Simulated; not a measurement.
# Bi2O2I2, a composed functional: a self-consistent calculation at fixed positions

Program: an electronic-structure code (development build), plane waves with its own PAW datasets. The cell is strained, with displaced atoms. It was generated, and needn't be a real material.

## Input

Lengths are in Å, energies in eV and positions fractional. Keys for the starting density, mixing and convergence are left out.

```yaml
crystal:
  lattice:
    - [3.99824, 0.098391, -0.052985]
    - [0.098391, 4.028933, -0.049868]
    - [-0.121449, -0.114305, 9.157804]
  atoms:
    - { symbol: Bi, position: [0.259663, 0.259574, 0.166991] }
    - { symbol: Bi, position: [0.809403, 0.750649, 0.878889] }
    - { symbol: O, position: [0.21435, 0.725609, 0.015587] }
    - { symbol: O, position: [0.735678, 0.172592, 0.011197] }
    - { symbol: I, position: [0.21474, 0.30812, 0.667322] }
    - { symbol: I, position: [0.778094, 0.777166, 0.324828] }
kpoints:
  mp_grid: { grid: [3, 3, 1], shift: [0, 0, 0] }
magnetization:
  spin_polarized: false
scf:
  occupations: { method: fermi_dirac }
hamiltonian:
  pseudopotentials: { kind: paw }
  xc: { preset: r2scan0, exx: 0.338 }
basis:
  ecutwfc: 500
```

## Result

The hybrid ran on the mesh above. Its free energy and density were then corrected to a 5×5×2 mesh, by adding the change that an r2SCAN run showed between the two meshes.

- Free energy: -41007.0941 eV per cell, -6834.5157 eV per atom (its zero depends on the PAW datasets)
- Valence electrons: 76
- k-points at the start of the run: 5
- Spin: not polarised

Electrons near each atom are the smooth valence density's integral over a sphere (radii in Å: Bi 1.40, O 0.95, I 1.40). The spheres may overlap, only waves up to 11 Å⁻¹ are summed, and the values aren't ionic charges.

| Atom | Electrons |
|---|---|
| Bi 1 | 12.46 |
| Bi 2 | 12.78 |
| O 3 | 5.74 |
| O 4 | 5.70 |
| I 5 | 15.15 |
| I 6 | 15.18 |

Long-wave Fourier components of the smooth valence density, as its integral over the cell times exp(-iG·r), in electrons:

| h k l | d, Å | Re | Im |
|---|---|---|---|
| 0 0 1 | 9.153 | 13.2 | -3.67 |
| 0 0 2 | 4.577 | -8.91 | -1.17 |
| 0 1 0 | 4.024 | -1.30 | 1.20 |
| 1 0 0 | 3.994 | 8.57 | -0.40 |
| 0 1 -1 | 3.717 | -3.12 | 8.03 |
| 1 0 -1 | 3.695 | -5.60 | -0.86 |
| 0 1 1 | 3.652 | 8.12 | -2.24 |
| 1 0 1 | 3.627 | 6.69 | 5.31 |
| 0 1 -2 | 3.059 | 33.5 | -1.09 |
| 0 0 3 | 3.051 | 16.0 | 5.33 |
| 1 0 -2 | 3.048 | 30.0 | 1.01 |
| 0 1 2 | 2.987 | -27.8 | 8.27 |
| 1 0 2 | 2.972 | -31.7 | 5.99 |
| 1 1 0 | 2.906 | -25.7 | 12.5 |

This state isn't known to be the ground state.
